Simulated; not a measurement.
# Ce3, a composed functional: a self-consistent calculation at fixed positions

Program: an electronic-structure code (development build), plane waves with its own PAW datasets. The system is an isolated atom, molecule or cluster in a periodic box.

## Input

Lengths are in Å, energies in eV and positions fractional. Keys for the starting density, mixing and convergence are left out.

```yaml
crystal:
  lattice:
    - [12.289322, 0.0, 0.0]
    - [0.0, 12.289322, 0.0]
    - [0.0, 0.0, 12.289322]
  atoms:
    - { symbol: Ce, position: [0.5, 0.5, 0.5] }
    - { symbol: Ce, position: [0.641688729, 0.641688729, 0.358311271] }
    - { symbol: Ce, position: [0.358311271, 0.641688729, 0.641688729] }
kpoints:
  mp_grid: { grid: [1, 1, 1], shift: [0.0, 0.0, 0.0] }
magnetization:
  spin_polarized: false
scf:
  occupations: { method: fermi_dirac }
  lower_state_search: "off"
hamiltonian:
  pseudopotentials: { kind: paw }
  xc: { exchange: rpbe, correlation: lda }
basis:
  ecutwfc: 420
```

## Result

- Free energy: -19948.0500 eV per cell, -6649.3500 eV per atom (its zero depends on the PAW datasets)
- Energy extrapolated to zero smearing: -19947.3842 eV per cell
- Valence electrons: 36
- k-points at the start of the run: 1
- Spin: not polarised

Electrons near each atom are the smooth valence density's integral over a sphere (radii in Å: Ce 1.40). The spheres may overlap, only waves up to 11 Å⁻¹ are summed, and the values aren't ionic charges.

| Atom | Electrons |
|---|---|
| Ce 1 | 9.51 |
| Ce 2 | 9.38 |
| Ce 3 | 9.38 |

Long-wave Fourier components of the smooth valence density, as its integral over the cell times exp(-iG·r), in electrons:

| h k l | d, Å | Re | Im |
|---|---|---|---|
| 0 0 1 | 12.289 | -25.3 | 0.00 |
| 0 1 0 | 12.289 | -25.3 | 17.4 |
| 1 0 0 | 12.289 | -25.3 | 0.00 |
| 0 1 1 | 8.690 | 18.9 | -10.3 |
| 0 1 -1 | 8.690 | 18.9 | -10.3 |
| 1 0 1 | 8.690 | 31.4 | 0.00 |
| 1 0 -1 | 8.690 | 6.33 | 0.00 |
| 1 1 0 | 8.690 | 18.9 | -10.3 |
| 1 -1 0 | 8.690 | 18.9 | 10.3 |
| 1 1 1 | 7.095 | -22.3 | 15.2 |
| 1 1 -1 | 7.095 | -7.49 | -2.73 |
| 1 -1 1 | 7.095 | -22.3 | -15.2 |
| 1 -1 -1 | 7.095 | -7.49 | 2.73 |
| 0 0 2 | 6.145 | 5.66 | 0.00 |

This state isn't known to be the ground state.
